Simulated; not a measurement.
# Ni3Ti, r2SCAN: a self-consistent calculation at fixed positions

Program: an electronic-structure code (development build), plane waves with its own PAW datasets. The cell is a known structure type with other elements put in, at an estimated volume. It was generated, and needn't be a real material.

## Input

Lengths are in Å, energies in eV and positions fractional. Keys for the starting density, mixing and convergence are left out.

```yaml
crystal:
  lattice:
    - [0.0, 3.566577, 0.0]
    - [3.566577, 0.0, 0.0]
    - [1.783288, 1.783288, -3.637102]
  atoms:
    - { symbol: Ni, position: [0.75, 0.25, 0.5] }
    - { symbol: Ni, position: [0.25, 0.75, 0.5] }
    - { symbol: Ni, position: [0.5, 0.5, 0.0] }
    - { symbol: Ti, position: [0.0, 0.0, 0.0] }
kpoints:
  mp_grid: { grid: [6, 6, 5], shift: [0.0, 0.0, 0.0] }
magnetization:
  spin_polarized: false
scf:
  occupations: { method: fermi_dirac }
  lower_state_search: "off"
hamiltonian:
  pseudopotentials: { kind: paw }
  xc: r2scan
basis:
  ecutwfc: 500
```

## Result

- Free energy: -20041.9002 eV per cell, -5010.4751 eV per atom (its zero depends on the PAW datasets)
- Energy extrapolated to zero smearing: -20041.8522 eV per cell
- Valence electrons: 66
- k-points at the start of the run: 55
- Spin: not polarised

Electrons near each atom are the smooth valence density's integral over a sphere (radii in Å: Ni 1.38, Ti 1.40). The spheres may overlap, only waves up to 11 Å⁻¹ are summed, and the values aren't ionic charges.

| Atom | Electrons |
|---|---|
| Ni 1 | 18.03 |
| Ni 2 | 18.03 |
| Ni 3 | 18.03 |
| Ti 4 | 11.30 |

Long-wave Fourier components of the smooth valence density, as the integral over the cell of the density times exp(-iG·r), in electrons:

| h k l | d, Å | Re | Im |
|---|---|---|---|
| 0 0 1 | 3.637 | -6.49 | 0.00 |
| 0 1 0 | 3.202 | -6.42 | 0.00 |
| 0 1 1 | 3.202 | -6.42 | 0.00 |
| 1 0 0 | 3.202 | -6.42 | 0.00 |
| 1 0 1 | 3.202 | -6.42 | 0.00 |
| 1 1 1 | 2.522 | -6.16 | 0.00 |
| 1 -1 0 | 2.522 | -6.15 | 0.00 |
| 1 1 0 | 2.072 | 37.3 | 0.00 |
| 1 1 2 | 2.072 | 37.3 | 0.00 |
| 1 -1 1 | 2.072 | 37.3 | 0.00 |
| 1 -1 -1 | 2.072 | 37.3 | 0.00 |
| 0 1 2 | 2.005 | -5.71 | 0.00 |
| 0 1 -1 | 2.005 | -5.71 | 0.00 |
| 1 0 2 | 2.005 | -5.71 | 0.00 |

This state isn't known to be the ground state. Spin polarisation was switched off, and a magnetic state may lie much lower.
